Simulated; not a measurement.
# Zr4O8, BLYP: a self-consistent calculation at fixed positions

Program: an electronic-structure code (development build), plane waves with its own PAW datasets. The cell is a slab in vacuum. It was generated, and needn't be a real material.

## Input

Lengths are in Å, energies in eV and positions fractional. Keys for the starting density, mixing and convergence are left out.

```yaml
crystal:
  lattice:
    - [5.285064, 0.0, 0.0]
    - [-0.266696, -5.25688, 0.0]
    - [0.0, 0.0, 20.94389195]
  atoms:
    - { symbol: Zr, position: [0.192529, 0.036532, 0.4060513] }
    - { symbol: Zr, position: [0.205176, 0.52811, 0.51252902] }
    - { symbol: Zr, position: [0.712691, 0.943643, 0.51031491] }
    - { symbol: Zr, position: [0.687155, 0.456337, 0.40584625] }
    - { symbol: O, position: [0.188315, 0.334124, 0.59287647] }
    - { symbol: O, position: [0.081685, 0.842973, 0.55508161] }
    - { symbol: O, position: [0.564211, 0.626277, 0.55598087] }
    - { symbol: O, position: [0.68224, 0.132081, 0.59415375] }
    - { symbol: O, position: [0.455242, 0.745384, 0.44420071] }
    - { symbol: O, position: [0.956856, 0.245876, 0.47190958] }
    - { symbol: O, position: [0.447394, 0.233895, 0.4719495] }
    - { symbol: O, position: [0.956243, 0.734265, 0.44620116] }
kpoints:
  mp_grid: { grid: [4, 4, 1], shift: [0.0, 0.0, 0.0] }
magnetization:
  spin_polarized: false
scf:
  occupations: { method: fermi_dirac }
  lower_state_search: "off"
hamiltonian:
  pseudopotentials: { kind: paw }
  xc: blyp
efield:
  axis: 3
  dipole_correction: true
  amplitude: 0.137
basis:
  ecutwfc: 420
```

## Result

- Free energy: -21343.8799 eV per cell, -1778.6567 eV per atom (its zero depends on the PAW datasets)
- Energy extrapolated to zero smearing: -21343.6543 eV per cell
- Valence electrons: 96
- k-points at the start of the run: 10
- Spin: not polarised

Electrons near each atom are the smooth valence density's integral over a sphere (radii in Å: Zr 1.40, O 0.95). The spheres may overlap, only waves up to 11 Å⁻¹ are summed, and the values aren't ionic charges.

| Atom | Electrons |
|---|---|
| Zr 1 | 9.97 |
| Zr 2 | 10.58 |
| Zr 3 | 10.40 |
| Zr 4 | 9.95 |
| O 5 | 5.35 |
| O 6 | 5.55 |
| O 7 | 5.56 |
| O 8 | 5.32 |
| O 9 | 5.77 |
| O 10 | 5.78 |
| O 11 | 5.74 |
| O 12 | 5.79 |

Long-wave Fourier components of the smooth valence density, as its integral over the cell times exp(-iG·r), in electrons:

| h k l | d, Å | Re | Im |
|---|---|---|---|
| 0 0 1 | 20.944 | -87.1 | -6.65 |
| 0 0 2 | 10.472 | 63.8 | 10.2 |
| 0 0 3 | 6.981 | -34.8 | -9.87 |
| 1 0 0 | 5.278 | -0.25 | -1.01 |
| 0 1 0 | 5.257 | -0.23 | -0.15 |
| 0 0 4 | 5.236 | 9.19 | 7.00 |
| 1 0 1 | 5.118 | 0.27 | 0.99 |
| 1 0 -1 | 5.118 | -0.05 | 0.91 |
| 0 1 1 | 5.099 | 1.04 | -1.04 |
| 0 1 -1 | 5.099 | -0.42 | -1.35 |
| 1 0 2 | 4.713 | -0.07 | -0.83 |
| 1 0 -2 | 4.713 | 0.59 | -0.72 |
| 0 1 2 | 4.698 | -1.45 | 4.15 |
| 0 1 -2 | 4.698 | 0.44 | 4.45 |

This state isn't known to be the ground state.
